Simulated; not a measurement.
# Co2F12Al2, r2SCAN: a self-consistent calculation at fixed positions

Program: an electronic-structure code (development build), plane waves with its own PAW datasets. The cell is a known structure type with other elements put in, then strained and with its atoms displaced. It was generated, and needn't be a real material.

## Input

Lengths are in Å, energies in eV and positions fractional. Keys for the starting density, mixing and convergence are left out.

```yaml
crystal:
  lattice:
    - [4.618802, -0.000727, 0.006082]
    - [-0.000727, 4.633604, -0.010098]
    - [0.01046, -0.017367, 7.978681]
  atoms:
    - { symbol: Co, position: [0.004675, 0.990111, 0.009464] }
    - { symbol: Co, position: [0.983092, 0.992032, 0.484697] }
    - { symbol: F, position: [0.172188, 0.190247, 0.247871] }
    - { symbol: F, position: [0.806555, 0.197564, 0.750795] }
    - { symbol: F, position: [0.801982, 0.795518, 0.235124] }
    - { symbol: F, position: [0.198576, 0.803884, 0.753105] }
    - { symbol: F, position: [0.813555, 0.806153, 0.749043] }
    - { symbol: F, position: [0.206065, 0.794914, 0.240769] }
    - { symbol: F, position: [0.203039, 0.192946, 0.751058] }
    - { symbol: F, position: [0.803694, 0.175941, 0.249737] }
    - { symbol: F, position: [0.989051, 0.513857, 0.497054] }
    - { symbol: F, position: [0.501303, 0.999736, 0.999854] }
    - { symbol: F, position: [0.487562, 0.498479, 0.994908] }
    - { symbol: F, position: [0.505603, 0.485101, 0.494985] }
    - { symbol: Al, position: [0.494182, 0.484466, 0.26071] }
    - { symbol: Al, position: [0.488692, 0.492304, 0.75298] }
kpoints:
  mp_grid: { grid: [4, 4, 3], shift: [0.5, 0.5, 0.0] }
magnetization:
  spin_polarized: false
scf:
  occupations: { method: gaussian, width: 0.2505 }
  lower_state_search: "off"
hamiltonian:
  pseudopotentials: { kind: paw }
  xc: r2scan
basis:
  ecutwfc: 500
```

## Result

- Free energy: -21045.9344 eV per cell, -1315.3709 eV per atom (its zero depends on the PAW datasets)
- Energy extrapolated to zero smearing: -21045.6551 eV per cell
- Valence electrons: 124
- k-points at the start of the run: 24
- Spin: not polarised

Electrons near each atom are the smooth valence density's integral over a sphere (radii in Å: Co 1.39, F 0.96, Al 1.40). The spheres may overlap, only waves up to 11 Å⁻¹ are summed, and the values aren't ionic charges.

| Atom | Electrons |
|---|---|
| Co 1 | 15.63 |
| Co 2 | 15.60 |
| F 3 | 6.76 |
| F 4 | 6.70 |
| F 5 | 6.74 |
| F 6 | 6.72 |
| F 7 | 6.68 |
| F 8 | 6.75 |
| F 9 | 6.74 |
| F 10 | 6.77 |
| F 11 | 6.65 |
| F 12 | 6.63 |
| F 13 | 6.76 |
| F 14 | 6.78 |
| Al 15 | 2.50 |
| Al 16 | 2.54 |

Long-wave Fourier components of the smooth valence density, as its integral over the cell times exp(-iG·r), in electrons:

| h k l | d, Å | Re | Im |
|---|---|---|---|
| 0 0 1 | 7.979 | 1.27 | -2.54 |
| 0 1 0 | 4.634 | 30.8 | 2.01 |
| 1 0 0 | 4.619 | 30.8 | 1.15 |
| 0 1 -1 | 4.014 | 12.1 | 3.17 |
| 1 0 1 | 4.002 | -11.3 | -5.54 |
| 0 1 1 | 3.999 | 13.6 | -1.20 |
| 1 0 -1 | 3.993 | -12.7 | -0.38 |
| 0 0 2 | 3.989 | 1.50 | 0.49 |
| 1 -1 0 | 3.272 | 31.3 | -0.70 |
| 1 1 0 | 3.271 | 31.9 | 3.40 |
| 1 -1 1 | 3.032 | 1.98 | -1.93 |
| 0 1 -2 | 3.030 | -2.03 | 1.47 |
| 1 1 -1 | 3.028 | 0.48 | 0.84 |
| 1 1 1 | 3.025 | -0.20 | -3.37 |

This state isn't known to be the ground state.
